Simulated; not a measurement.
# F6PdZn, r2SCAN: a self-consistent calculation at fixed positions

Program: an electronic-structure code (development build), plane waves with its own PAW datasets. The cell is strained, with displaced atoms. It was generated, and needn't be a real material.

## Input

Lengths are in Å, energies in eV and positions fractional. Keys for the starting density, mixing and convergence are left out.

```yaml
crystal:
  lattice:
    - [2.60685, 4.353668, 0.005267]
    - [-2.455513, 4.266293, -0.055096]
    - [0.005202, -2.899842, 4.572565]
  atoms:
    - { symbol: F, position: [0.282984, 0.630655, 0.814127] }
    - { symbol: F, position: [0.900618, 0.2813, 0.812997] }
    - { symbol: F, position: [0.602357, 0.90749, 0.739103] }
    - { symbol: F, position: [0.745227, 0.397238, 0.211283] }
    - { symbol: F, position: [0.118009, 0.718016, 0.249683] }
    - { symbol: F, position: [0.354695, 0.100036, 0.25185] }
    - { symbol: Pd, position: [0.054984, 0.931206, 0.975525] }
    - { symbol: Zn, position: [0.503954, 0.46953, 0.515103] }
kpoints:
  mp_grid: { grid: [4, 5, 4], shift: [0.5, 0.5, 0.0] }
magnetization:
  spin_polarized: false
scf:
  occupations: { method: gaussian, width: 0.0926 }
  lower_state_search: "off"
hamiltonian:
  pseudopotentials: { kind: paw }
  xc: r2scan
basis:
  ecutwfc: 500
```

## Result

- Free energy: -15162.4247 eV per cell, -1895.3031 eV per atom (its zero depends on the PAW datasets)
- Energy extrapolated to zero smearing: -15162.4247 eV per cell
- Valence electrons: 72
- k-points at the start of the run: 40
- Spin: not polarised

Electrons near each atom are the smooth valence density's integral over a sphere (radii in Å: F 0.96, Pd 1.40, Zn 1.40). The spheres may overlap, only waves up to 11 Å⁻¹ are summed, and the values aren't ionic charges.

| Atom | Electrons |
|---|---|
| F 1 | 7.23 |
| F 2 | 6.70 |
| F 3 | 6.67 |
| F 4 | 6.65 |
| F 5 | 6.68 |
| F 6 | 6.81 |
| Pd 7 | 19.15 |
| Zn 8 | 11.33 |

Long-wave Fourier components of the smooth valence density, as its integral over the cell times exp(-iG·r), in electrons:

| h k l | d, Å | Re | Im |
|---|---|---|---|
| 0 0 1 | 4.555 | 10.2 | 2.12 |
| 1 0 0 | 4.234 | 2.77 | -5.87 |
| 1 1 -1 | 4.123 | 8.17 | -5.35 |
| 0 1 0 | 4.068 | 1.59 | 4.36 |
| 1 0 -1 | 3.692 | 26.4 | -3.14 |
| 0 1 -1 | 3.682 | 20.5 | 3.20 |
| 1 1 0 | 3.624 | 24.2 | -0.66 |
| 1 0 1 | 2.725 | 15.8 | -4.42 |
| 1 1 -2 | 2.693 | 17.8 | -1.56 |
| 0 1 1 | 2.640 | 10.6 | 6.04 |
| 2 1 -1 | 2.536 | 0.55 | -2.98 |
| 1 -1 0 | 2.530 | -0.57 | -8.28 |
| 1 2 -1 | 2.461 | 4.71 | 6.37 |
| 0 1 -2 | 2.335 | 1.74 | -1.00 |

This state isn't known to be the ground state.
